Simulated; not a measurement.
# Cs2Cu4Br6, PBE: a self-consistent calculation at fixed positions

Program: an electronic-structure code (development build), plane waves with its own PAW datasets. The cell is disordered. It was generated, and needn't be a real material.

## Input

Lengths are in Å, energies in eV and positions fractional. Keys for the starting density, mixing and convergence are left out.

```yaml
crystal:
  lattice:
    - [7.632016, -0.191107, 0.556609]
    - [-0.048029, 6.584097, -0.314445]
    - [1.621725, -0.187786, 7.418679]
  atoms:
    - { symbol: Cs, position: [0.192127, 0.691415, 0.288127] }
    - { symbol: Cs, position: [0.49357, 0.22707, 0.426575] }
    - { symbol: Cu, position: [0.024079, 0.975733, 0.722287] }
    - { symbol: Cu, position: [0.108378, 0.395346, 0.799346] }
    - { symbol: Cu, position: [0.31209, 0.771437, 0.807477] }
    - { symbol: Cu, position: [0.34703, 0.182884, 0.995504] }
    - { symbol: Br, position: [0.971075, 0.180388, 0.176844] }
    - { symbol: Br, position: [0.744889, 0.917616, 0.046419] }
    - { symbol: Br, position: [0.825031, 0.527861, 0.10551] }
    - { symbol: Br, position: [0.906196, 0.277151, 0.544872] }
    - { symbol: Br, position: [0.807056, 0.621192, 0.765972] }
    - { symbol: Br, position: [0.724602, 0.780135, 0.416081] }
kpoints:
  mp_grid: { grid: [3, 3, 3], shift: [0.0, 0.5, 0.5] }
magnetization:
  spin_polarized: false
scf:
  occupations: { method: fermi_dirac }
  lower_state_search: "off"
hamiltonian:
  pseudopotentials: { kind: paw }
  xc: pbe
basis:
  ecutwfc: 420
```

## Result

- Free energy: -54537.2603 eV per cell, -4544.7717 eV per atom (its zero depends on the PAW datasets)
- Energy extrapolated to zero smearing: -54537.1298 eV per cell
- Valence electrons: 136
- k-points at the start of the run: 14
- Spin: not polarised

Electrons near each atom are the smooth valence density's integral over a sphere (radii in Å: Cs 1.40, Cu 1.40, Br 1.40). The spheres may overlap, only waves up to 11 Å⁻¹ are summed, and the values aren't ionic charges.

| Atom | Electrons |
|---|---|
| Cs 1 | 6.68 |
| Cs 2 | 6.70 |
| Cu 3 | 18.00 |
| Cu 4 | 18.02 |
| Cu 5 | 17.99 |
| Cu 6 | 17.97 |
| Br 7 | 6.05 |
| Br 8 | 6.06 |
| Br 9 | 6.08 |
| Br 10 | 6.01 |
| Br 11 | 6.01 |
| Br 12 | 6.07 |

Long-wave Fourier components of the smooth valence density, as its integral over the cell times exp(-iG·r), in electrons:

| h k l | d, Å | Re | Im |
|---|---|---|---|
| 1 0 0 | 7.338 | 24.7 | -24.9 |
| 0 0 1 | 7.267 | 21.4 | 36.0 |
| 0 1 0 | 6.574 | 9.47 | -4.44 |
| 1 0 1 | 6.097 | 20.1 | 2.39 |
| 0 1 -1 | 5.042 | 9.13 | -10.8 |
| 1 -1 0 | 4.934 | 3.72 | 0.85 |
| 1 1 0 | 4.858 | -9.08 | -5.96 |
| 0 1 1 | 4.723 | -6.31 | -4.44 |
| 1 -1 1 | 4.630 | -8.06 | -4.61 |
| 1 0 -1 | 4.559 | -30.3 | -39.1 |
| 1 1 1 | 4.326 | -9.04 | 6.94 |
| 1 1 -1 | 3.802 | -30.2 | -10.9 |
| 2 0 1 | 3.726 | -11.7 | 22.8 |
| 1 0 2 | 3.699 | -13.6 | 3.67 |

This state isn't known to be the ground state.
